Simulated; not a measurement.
# K2NiO2, a composed functional: a self-consistent calculation at fixed positions

Program: an electronic-structure code (development build), plane waves with its own PAW datasets. The cell matches entry 1530497 of the Crystallography Open Database, at 1.020 times its volume per atom.

## Input

Lengths are in Å, energies in eV and positions fractional. Keys for the starting density, mixing and convergence are left out.

```yaml
crystal:
  lattice:
    - [0.0, 3.978541, 0.0]
    - [3.978541, 0.0, 0.0]
    - [1.98927, 1.98927, -6.461002]
  atoms:
    - { symbol: K, position: [0.6574, 0.6574, 0.6852] }
    - { symbol: K, position: [0.3426, 0.3426, 0.3148] }
    - { symbol: Ni, position: [0.0, 0.0, 0.0], spin: 2.0 }
    - { symbol: O, position: [0.8686, 0.8686, 0.2628] }
    - { symbol: O, position: [0.1314, 0.1314, 0.7372] }
kpoints:
  mp_grid: { grid: [3, 3, 2], shift: [0, 0, 0] }
magnetization:
  spin_polarized: true
scf:
  occupations: { method: fermi_dirac, width: 0.1206 }
hamiltonian:
  pseudopotentials: { kind: paw }
  xc: { preset: r2scan0, exx: 0.393 }
basis:
  ecutwfc: 500
```

## Result

The hybrid ran on the mesh above. Its free energy and density were then corrected to a 5×5×3 mesh, by adding the change that an r2SCAN run showed between the two meshes.

- Free energy: -10063.7486 eV per cell, -2012.7497 eV per atom (its zero depends on the PAW datasets)
- Valence electrons: 48
- k-points at the start of the run: 8
- Spin: collinear
- Total spin moment of the cell: about 2.0 μB

Electrons near each atom are the smooth valence density's integral over a sphere (radii in Å: K 1.40, Ni 1.38, O 0.95). The spheres may overlap, only waves up to 11 Å⁻¹ are summed, and the values aren't ionic charges. The spin moments are the program's own, from other spheres that don't overlap.

| Atom | Electrons | Spin moment, μB |
|---|---|---|
| K 1 | 7.85 | 0.00 |
| K 2 | 7.85 | 0.00 |
| Ni 3 | 18.49 | 1.58 |
| O 4 | 5.72 | 0.21 |
| O 5 | 5.72 | 0.21 |

Long-wave Fourier components of the smooth valence density, as its integral over the cell times exp(-iG·r), in electrons:

| h k l | d, Å | Re | Im |
|---|---|---|---|
| 0 0 1 | 6.461 | 9.60 | 0.00 |
| 0 1 0 | 3.802 | 15.2 | 0.00 |
| 0 1 1 | 3.802 | 15.2 | 0.00 |
| 1 0 0 | 3.802 | 15.2 | 0.00 |
| 1 0 1 | 3.802 | 15.2 | 0.00 |
| 0 0 2 | 3.231 | -3.24 | 0.00 |
| 0 1 2 | 2.923 | 15.9 | 0.00 |
| 1 0 2 | 2.923 | 15.9 | 0.00 |
| 0 1 -1 | 2.923 | 15.9 | 0.00 |
| 1 0 -1 | 2.923 | 15.9 | 0.00 |
| 1 1 1 | 2.813 | 31.2 | 0.00 |
| 1 -1 0 | 2.813 | 31.2 | 0.00 |
| 1 1 2 | 2.579 | 8.24 | 0.00 |
| 1 1 0 | 2.579 | 8.24 | 0.00 |

This state isn't known to be the ground state.
